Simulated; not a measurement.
# Fe, HSE06: a self-consistent calculation at fixed positions

Program: an electronic-structure code (development build), plane waves with its own PAW datasets. The cell matches entry 2300200 of the Crystallography Open Database, at 1.042 times its volume per atom.

## Input

Lengths are in Å, energies in eV and positions fractional. Keys for the starting density, mixing and convergence are left out.

```yaml
crystal:
  lattice:
    - [-1.439756, 1.439777, 1.439777]
    - [1.439756, -1.439777, 1.439777]
    - [1.439756, 1.439777, -1.439777]
  atoms:
    - { symbol: Fe, position: [0.0, 0.0, 0.0], spin: 4.0 }
kpoints:
  mp_grid: { grid: [9, 9, 9], shift: [0, 0, 0] }
magnetization:
  spin_polarized: true
scf:
  occupations: { method: methfessel_paxton, width: 0.2346 }
hamiltonian:
  pseudopotentials: { kind: paw }
  xc: hse06
basis:
  ecutwfc: 420
```

## Result

- Free energy: -4479.0344 eV per cell, -4479.0344 eV per atom (its zero depends on the PAW datasets)
- Energy extrapolated to zero smearing: -4479.0356 eV per cell
- Valence electrons: 16
- k-points at the start of the run: 75
- Spin: collinear
- Total spin moment of the cell: about 2.9 μB

Electrons near each atom are the smooth valence density's integral over a sphere (radii in Å: Fe 1.40). The spheres may overlap, only waves up to 11 Å⁻¹ are summed, and the values aren't ionic charges. The spin moments are the program's own, from other spheres that don't overlap.

| Atom | Electrons | Spin moment, μB |
|---|---|---|
| Fe 1 | 15.83 | 3.12 |

Long-wave Fourier components of the smooth valence density, as its integral over the cell times exp(-iG·r), in electrons:

| h k l | d, Å | Re | Im |
|---|---|---|---|
| 0 1 -1 | 2.036 | 8.49 | 0.00 |
| 1 0 0 | 2.036 | 8.49 | 0.00 |
| 0 0 1 | 2.036 | 8.49 | 0.00 |
| 0 1 0 | 2.036 | 8.49 | 0.00 |
| 1 0 -1 | 2.036 | 8.49 | 0.00 |
| 1 -1 0 | 2.036 | 8.49 | 0.00 |
| 1 1 -1 | 1.440 | 5.59 | 0.00 |
| 1 -1 1 | 1.440 | 5.59 | 0.00 |
| 1 -1 -1 | 1.440 | 5.59 | 0.00 |
| 0 1 -2 | 1.176 | 3.82 | 0.00 |
| 0 2 -1 | 1.176 | 3.82 | 0.00 |
| 1 0 1 | 1.176 | 3.82 | 0.00 |
| 1 1 0 | 1.176 | 3.82 | 0.00 |
| 1 1 -2 | 1.176 | 3.82 | 0.00 |

This state isn't known to be the ground state.
